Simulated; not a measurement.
# WC, RPBE: a self-consistent calculation at fixed positions

Program: an electronic-structure code (development build), plane waves with its own PAW datasets. The cell matches entry 2102256 of the Crystallography Open Database, at 0.985 times its volume per atom.

## Input

Lengths are in Å, energies in eV and positions fractional. Keys for the starting density, mixing and convergence are left out.

```yaml
crystal:
  lattice:
    - [2.88483272, 0.0, 0.0]
    - [-1.44241636, 2.49833439, 0.0]
    - [0.0, 0.0, 2.81309497]
  atoms:
    - { symbol: W, position: [0.0, 0.0, 0.0] }
    - { symbol: C, position: [0.66667, 0.33333, 0.5] }
kpoints:
  mp_grid: { grid: [7, 7, 6], shift: [0.0, 0.0, 0.0] }
magnetization:
  spin_polarized: false
scf:
  occupations: { method: fermi_dirac }
  lower_state_search: "off"
hamiltonian:
  pseudopotentials: { kind: paw }
  xc: rpbe
basis:
  ecutwfc: 420
```

## Result

- Free energy: -10649.9536 eV per cell, -5324.9768 eV per atom (its zero depends on the PAW datasets)
- Energy extrapolated to zero smearing: -10649.9470 eV per cell
- Valence electrons: 18
- k-points at the start of the run: 32
- Spin: not polarised

Electrons near each atom are the smooth valence density's integral over a sphere (radii in Å: W 1.40, C 1.06). The spheres may overlap, only waves up to 11 Å⁻¹ are summed, and the values aren't ionic charges.

| Atom | Electrons |
|---|---|
| W 1 | 13.08 |
| C 2 | 4.15 |

Long-wave Fourier components of the smooth valence density, as its integral over the cell times exp(-iG·r), in electrons:

| h k l | d, Å | Re | Im |
|---|---|---|---|
| 0 0 1 | 2.813 | 4.57 | 0.00 |
| 0 1 0 | 2.498 | 4.80 | -1.61 |
| 1 0 0 | 2.498 | 4.80 | 1.61 |
| 1 -1 0 | 2.498 | 4.80 | -1.61 |
| 0 1 1 | 1.868 | 3.85 | 0.91 |
| 0 1 -1 | 1.868 | 3.85 | 0.91 |
| 1 0 1 | 1.868 | 3.85 | -0.91 |
| 1 0 -1 | 1.868 | 3.85 | -0.91 |
| 1 -1 1 | 1.868 | 3.85 | 0.91 |
| 1 -1 -1 | 1.868 | 3.85 | 0.91 |
| 1 1 0 | 1.442 | 2.00 | 0.00 |
| 1 -2 0 | 1.442 | 2.00 | 0.00 |
| 2 -1 0 | 1.442 | 2.00 | 0.00 |
| 0 0 2 | 1.407 | 1.80 | 0.00 |

This state isn't known to be the ground state.
